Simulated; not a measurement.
# PdIrO2, LDA with spin-orbit coupling: a self-consistent calculation at fixed positions

Program: an electronic-structure code (development build), plane waves with its own PAW datasets. The cell is a known structure type with other elements put in, at an estimated volume. It was generated, and needn't be a real material.

## Input

Lengths are in Å, energies in eV and positions fractional. Keys for the starting density, mixing and convergence are left out.

```yaml
crystal:
  lattice:
    - [1.459392, 2.527739, 0.0]
    - [-1.459392, 2.527739, 0.0]
    - [0.0, -1.68516, 6.114572]
  atoms:
    - { symbol: Pd, position: [0.0, 0.0, 0.0], spin: 1, spin_axis: [0.0, -0.26569, 0.96406] }
    - { symbol: Ir, position: [0.5, 0.5, 0.5], spin: 1, spin_axis: [0.0, -0.26569, 0.96406] }
    - { symbol: O, position: [0.11215, 0.11215, 0.33645] }
    - { symbol: O, position: [0.88785, 0.88785, 0.66355] }
kpoints:
  mp_grid: { grid: [7, 7, 3], shift: [0.5, 0.5, 0.0] }
magnetization:
  noncollinear: true
  spin_orbit: true
scf:
  occupations: { method: gaussian, width: 0.0367 }
hamiltonian:
  pseudopotentials: { kind: paw_fr }
  xc: lda
basis:
  ecutwfc: 420
```

## Result

- Free energy: -19647.2951 eV per cell, -4911.8238 eV per atom (its zero depends on the PAW datasets)
- Energy extrapolated to zero smearing: -19647.2948 eV per cell
- Valence electrons: 47
- k-points at the start of the run: 44
- Spin: spinor wavefunctions, with every site's spin moment under 0.01 μB

Electrons near each atom are the smooth valence density's integral over a sphere (radii in Å: Pd 1.40, Ir 1.40, O 0.95). The spheres may overlap, only waves up to 11 Å⁻¹ are summed, and the values aren't ionic charges.

| Atom | Electrons |
|---|---|
| Pd 1 | 17.30 |
| Ir 2 | 17.12 |
| O 3 | 5.86 |
| O 4 | 5.86 |

Long-wave Fourier components of the smooth valence density, as its integral over the cell times exp(-iG·r), in electrons:

| h k l | d, Å | Re | Im |
|---|---|---|---|
| 0 0 1 | 6.115 | -4.33 | 0.00 |
| 0 0 2 | 3.057 | 17.8 | 0.00 |
| 0 1 0 | 2.504 | 7.43 | 0.00 |
| 1 0 0 | 2.504 | 7.43 | 0.00 |
| 1 1 -1 | 2.504 | 7.42 | 0.00 |
| 0 1 -1 | 2.437 | 18.6 | 0.00 |
| 1 0 -1 | 2.437 | 18.6 | 0.00 |
| 1 1 0 | 2.437 | 18.5 | 0.00 |
| 0 1 1 | 2.214 | 8.95 | 0.00 |
| 1 0 1 | 2.214 | 8.95 | 0.00 |
| 1 1 -2 | 2.214 | 8.92 | 0.00 |
| 0 1 -2 | 2.082 | -4.12 | 0.00 |
| 1 0 -2 | 2.082 | -4.12 | 0.00 |
| 1 1 1 | 2.082 | -4.13 | 0.00 |

This state isn't known to be the ground state.
